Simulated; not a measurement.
# SPr, LC-ωPBE: a self-consistent calculation at fixed positions

Program: an electronic-structure code (development build), plane waves with its own PAW datasets. The cell is a known structure type with other elements put in, at an estimated volume. It was generated, and needn't be a real material.

## Input

Lengths are in Å, energies in eV and positions fractional. Keys for the starting density, mixing and convergence are left out.

```yaml
crystal:
  lattice:
    - [3.910255, 0.0, 0.0]
    - [0.0, 3.910255, 0.0]
    - [0.0, 0.0, 3.910255]
  atoms:
    - { symbol: S, position: [0.5, 0.5, 0.5] }
    - { symbol: Pr, position: [0.0, 0.0, 0.0] }
kpoints:
  mp_grid: { grid: [3, 3, 3], shift: [0, 0, 0] }
magnetization:
  spin_polarized: false
scf:
  occupations: { method: fermi_dirac }
hamiltonian:
  pseudopotentials: { kind: paw }
  xc: lc_wpbe
basis:
  ecutwfc: 420
```

## Result

The hybrid ran on the mesh above. Its free energy and density were then corrected to a 5×5×5 mesh, by adding the change that a PBE run showed between the two meshes.

- Free energy: -7834.2490 eV per cell, -3917.1245 eV per atom (its zero depends on the PAW datasets)
- Valence electrons: 19
- Spin: not polarised

Electrons near each atom are the smooth valence density's integral over a sphere (radii in Å: S 1.32, Pr 1.40). The spheres may overlap, only waves up to 11 Å⁻¹ are summed, and the values aren't ionic charges.

| Atom | Electrons |
|---|---|
| S 1 | 5.21 |
| Pr 2 | 10.14 |

Long-wave Fourier components of the smooth valence density, as its integral over the cell times exp(-iG·r), in electrons:

| h k l | d, Å | Re | Im |
|---|---|---|---|
| 0 0 1 | 3.910 | 3.60 | 0.00 |
| 0 1 0 | 3.910 | 3.62 | 0.00 |
| 1 0 0 | 3.910 | 3.60 | 0.00 |
| 0 1 1 | 2.765 | 7.11 | 0.00 |
| 0 1 -1 | 2.765 | 7.09 | 0.00 |
| 1 0 1 | 2.765 | 7.09 | 0.00 |
| 1 0 -1 | 2.765 | 7.08 | 0.00 |
| 1 1 0 | 2.765 | 7.09 | 0.00 |
| 1 -1 0 | 2.765 | 7.11 | 0.00 |
| 1 1 1 | 2.258 | 2.09 | 0.00 |
| 1 1 -1 | 2.258 | 2.13 | 0.00 |
| 1 -1 1 | 2.258 | 2.09 | 0.00 |
| 1 -1 -1 | 2.258 | 2.11 | 0.00 |
| 0 0 2 | 1.955 | 3.03 | 0.00 |

A later search on this cell and these settings reached a lower state, so the state above isn't the ground state.
